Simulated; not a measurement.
# Co2Sb2, r2SCAN +U: a self-consistent calculation at fixed positions

Program: an electronic-structure code (development build), plane waves with its own PAW datasets. The cell is a known structure type with other elements put in, at an estimated volume. It was generated, and needn't be a real material.

## Input

Lengths are in Å, energies in eV and positions fractional. Keys for the starting density, mixing and convergence are left out.

```yaml
crystal:
  lattice:
    - [5.56860236, 2.78430118, 2.78430118]
    - [2.78430118, 5.56860236, 2.78430118]
    - [2.78430118, 2.78430118, 5.56860236]
  atoms:
    - { symbol: Co, position: [0.0, 0.0, 0.0], spin: 4.0 }
    - { symbol: Co, position: [0.5, 0.5, 0.5], spin: 4.0 }
    - { symbol: Sb, position: [0.25, 0.25, 0.25] }
    - { symbol: Sb, position: [0.75, 0.75, 0.75] }
kpoints:
  mp_grid: { grid: [5, 5, 5], shift: [0.5, 0.5, 0.5] }
magnetization:
  spin_polarized: true
scf:
  occupations: { method: fermi_dirac }
hamiltonian:
  pseudopotentials: { kind: paw }
  xc: r2scan
  hubbard:
    projectors: all-electron-ortho-atomic
    sites: [{ species: Co, l: d, u_eff: 3.02 }]
basis:
  ecutwfc: 500
```

## Result

- Free energy: -23257.6590 eV per cell, -5814.4148 eV per atom (its zero depends on the PAW datasets)
- Energy extrapolated to zero smearing: -23257.6240 eV per cell
- Valence electrons: 64
- k-points at the start of the run: 63 (the crystal's symmetry wasn't imposed)
- Spin: collinear
- Total spin moment of the cell: about 4.1 μB

Electrons near each atom are the smooth valence density's integral over a sphere (radii in Å: Co 1.39, Sb 1.40). The spheres may overlap, only waves up to 11 Å⁻¹ are summed, and the values aren't ionic charges. The spin moments are the program's own, from other spheres that don't overlap.

| Atom | Electrons | Spin moment, μB |
|---|---|---|
| Co 1 | 16.19 | 2.06 |
| Co 2 | 16.19 | 2.06 |
| Sb 3 | 13.06 | -0.04 |
| Sb 4 | 13.06 | -0.04 |

Long-wave Fourier components of the smooth valence density, as the integral over the cell of the density times exp(-iG·r), in electrons:

| h k l | d, Å | Re | Im |
|---|---|---|---|
| 0 1 1 | 3.215 | 7.21 | 0.00 |
| 2 2 2 | 3.215 | 7.23 | 0.00 |
| 1 0 1 | 3.215 | 7.23 | 0.00 |
| 1 1 0 | 3.215 | 7.23 | 0.00 |
| 1 2 1 | 2.784 | 40.7 | 0.00 |
| 1 1 2 | 2.784 | 40.7 | 0.00 |
| 2 1 1 | 2.784 | 40.7 | 0.00 |
| 2 3 3 | 1.969 | 30.3 | 0.00 |
| 3 3 2 | 1.969 | 30.4 | 0.00 |
| 0 1 -1 | 1.969 | 30.5 | 0.00 |
| 1 -1 0 | 1.969 | 30.4 | 0.00 |
| 1 0 -1 | 1.969 | 30.4 | 0.00 |
| 3 2 3 | 1.969 | 30.4 | 0.00 |
| 1 1 -1 | 1.698 | 0.04 | 0.00 |

This state isn't known to be the ground state.
